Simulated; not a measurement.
# K2PbS2O8Se, PBE: a self-consistent calculation at fixed positions

Program: an electronic-structure code (development build), plane waves with its own PAW datasets. The cell is a crystal's, with a point defect. It was generated, and needn't be a real material.

## Input

Lengths are in Å, energies in eV and positions fractional. Keys for the starting density, mixing and convergence are left out.

```yaml
crystal:
  lattice:
    - [2.800764, 5.082498, -0.169788]
    - [-2.809777, 5.087701, -0.140607]
    - [-0.033914, -3.61679, 7.528424]
  atoms:
    - { symbol: K, position: [0.7992, 0.790812, 0.395015] }
    - { symbol: K, position: [0.194491, 0.215077, 0.597742] }
    - { symbol: Pb, position: [0.997804, 0.992803, 0.004111] }
    - { symbol: S, position: [0.382534, 0.392856, 0.192082] }
    - { symbol: S, position: [0.599591, 0.603853, 0.790091] }
    - { symbol: O, position: [0.327697, 0.348024, 0.014502] }
    - { symbol: O, position: [0.682967, 0.64443, 0.979504] }
    - { symbol: O, position: [0.715999, 0.293297, 0.295601] }
    - { symbol: O, position: [0.251591, 0.725923, 0.274762] }
    - { symbol: O, position: [0.270516, 0.291193, 0.282308] }
    - { symbol: O, position: [0.717463, 0.722598, 0.718413] }
    - { symbol: O, position: [0.708664, 0.275184, 0.714851] }
    - { symbol: O, position: [0.257031, 0.731592, 0.710375] }
    - { symbol: Se, position: [0.571521, 0.052637, 0.043481] }
kpoints:
  mp_grid: { grid: [4, 4, 3], shift: [0.0, 0.5, 0.5] }
magnetization:
  spin_polarized: false
scf:
  occupations: { method: fermi_dirac }
  lower_state_search: "off"
hamiltonian:
  pseudopotentials: { kind: paw }
  xc: pbe
basis:
  ecutwfc: 420
```

## Result

- Free energy: -26780.1300 eV per cell, -1912.8664 eV per atom (its zero depends on the PAW datasets)
- Energy extrapolated to zero smearing: -26780.1102 eV per cell
- Valence electrons: 108
- k-points at the start of the run: 24
- Spin: not polarised

Electrons near each atom are the smooth valence density's integral over a sphere (radii in Å: K 1.40, Pb 1.40, S 1.32, O 0.95, Se 1.40). The spheres may overlap, only waves up to 11 Å⁻¹ are summed, and the values aren't ionic charges.

| Atom | Electrons |
|---|---|
| K 1 | 7.82 |
| K 2 | 7.82 |
| Pb 3 | 11.96 |
| S 4 | 10.15 |
| S 5 | 9.03 |
| O 6 | 6.49 |
| O 7 | 6.09 |
| O 8 | 5.79 |
| O 9 | 5.75 |
| O 10 | 5.78 |
| O 11 | 5.78 |
| O 12 | 5.76 |
| O 13 | 5.70 |
| Se 14 | 17.40 |

Long-wave Fourier components of the smooth valence density, as its integral over the cell times exp(-iG·r), in electrons:

| h k l | d, Å | Re | Im |
|---|---|---|---|
| 0 0 1 | 7.414 | 20.6 | -4.20 |
| 1 1 -1 | 5.018 | -15.8 | 7.07 |
| 0 1 0 | 4.779 | 7.85 | -3.84 |
| 1 0 0 | 4.753 | -12.7 | 5.47 |
| 1 0 -1 | 4.554 | -3.10 | 3.33 |
| 0 1 -1 | 4.530 | 22.0 | -0.45 |
| 1 1 0 | 4.516 | -2.13 | 11.3 |
| 1 1 -2 | 3.869 | -19.2 | 3.21 |
| 0 0 2 | 3.707 | 0.31 | -7.04 |
| 0 1 1 | 3.646 | 4.02 | -5.59 |
| 1 0 1 | 3.611 | -15.5 | 6.40 |
| 1 0 -2 | 3.360 | 12.4 | -0.45 |
| 0 1 -2 | 3.333 | 32.0 | 2.08 |
| 1 1 1 | 3.249 | 15.5 | 10.6 |

This state isn't known to be the ground state.
